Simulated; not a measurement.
# BaCuH2O6, r2SCAN: a self-consistent calculation at fixed positions

Program: an electronic-structure code (development build), plane waves with its own PAW datasets. The cell is a known structure type with other elements put in, at an estimated volume. It was generated, and needn't be a real material.

## Input

Lengths are in Å, energies in eV and positions fractional. Keys for the starting density, mixing and convergence are left out.

```yaml
crystal:
  lattice:
    - [4.951255, 0.0, 0.0]
    - [-2.475627, 4.287913, 0.0]
    - [0.0, -2.858605, 5.511253]
  atoms:
    - { symbol: Ba, position: [0.0, 0.0, 0.0] }
    - { symbol: Cu, position: [0.5, 0.0, 0.5] }
    - { symbol: H, position: [0.2391, 0.4782, 0.7173] }
    - { symbol: H, position: [0.7609, 0.5218, 0.2827] }
    - { symbol: O, position: [0.3883, 0.3377, 0.726] }
    - { symbol: O, position: [0.3883, 0.7766, 0.726] }
    - { symbol: O, position: [0.9494, 0.3377, 0.726] }
    - { symbol: O, position: [0.6117, 0.6623, 0.274] }
    - { symbol: O, position: [0.0506, 0.6623, 0.274] }
    - { symbol: O, position: [0.6117, 0.2234, 0.274] }
kpoints:
  mp_grid: { grid: [4, 5, 3], shift: [0.0, 0.0, 0.0] }
magnetization:
  spin_polarized: false
scf:
  occupations: { method: fermi_dirac }
  lower_state_search: "off"
hamiltonian:
  pseudopotentials: { kind: paw }
  xc: r2scan
basis:
  ecutwfc: 500
```

## Result

- Free energy: -16025.7976 eV per cell, -1602.5798 eV per atom (its zero depends on the PAW datasets)
- Energy extrapolated to zero smearing: -16025.6283 eV per cell
- Valence electrons: 67
- k-points at the start of the run: 31
- Spin: not polarised

Electrons near each atom are the smooth valence density's integral over a sphere (radii in Å: Ba 1.40, Cu 1.40, H 0.66, O 0.95). The spheres may overlap, only waves up to 11 Å⁻¹ are summed, and the values aren't ionic charges.

| Atom | Electrons |
|---|---|
| Ba 1 | 7.31 |
| Cu 2 | 18.78 |
| H 3 | 0.84 |
| H 4 | 0.84 |
| O 5 | 5.48 |
| O 6 | 5.49 |
| O 7 | 5.48 |
| O 8 | 5.48 |
| O 9 | 5.48 |
| O 10 | 5.49 |

Long-wave Fourier components of the smooth valence density, as its integral over the cell times exp(-iG·r), in electrons:

| h k l | d, Å | Re | Im |
|---|---|---|---|
| 0 0 1 | 5.511 | -15.5 | 0.00 |
| 0 1 -1 | 4.151 | -16.5 | 0.00 |
| 1 -1 0 | 4.151 | -16.5 | 0.00 |
| 1 0 0 | 4.151 | -16.5 | 0.00 |
| 0 1 0 | 3.806 | 10.6 | 0.00 |
| 1 0 -1 | 3.806 | 10.6 | 0.00 |
| 1 -1 1 | 3.806 | 10.6 | 0.00 |
| 0 1 -2 | 2.976 | 27.7 | 0.00 |
| 1 0 1 | 2.976 | 27.7 | 0.00 |
| 1 -1 -1 | 2.976 | 27.7 | 0.00 |
| 0 0 2 | 2.756 | -7.51 | 0.00 |
| 0 1 1 | 2.619 | -3.83 | 0.00 |
| 1 0 -2 | 2.619 | -3.82 | 0.00 |
| 1 -1 2 | 2.619 | -3.82 | 0.00 |

This state isn't known to be the ground state.
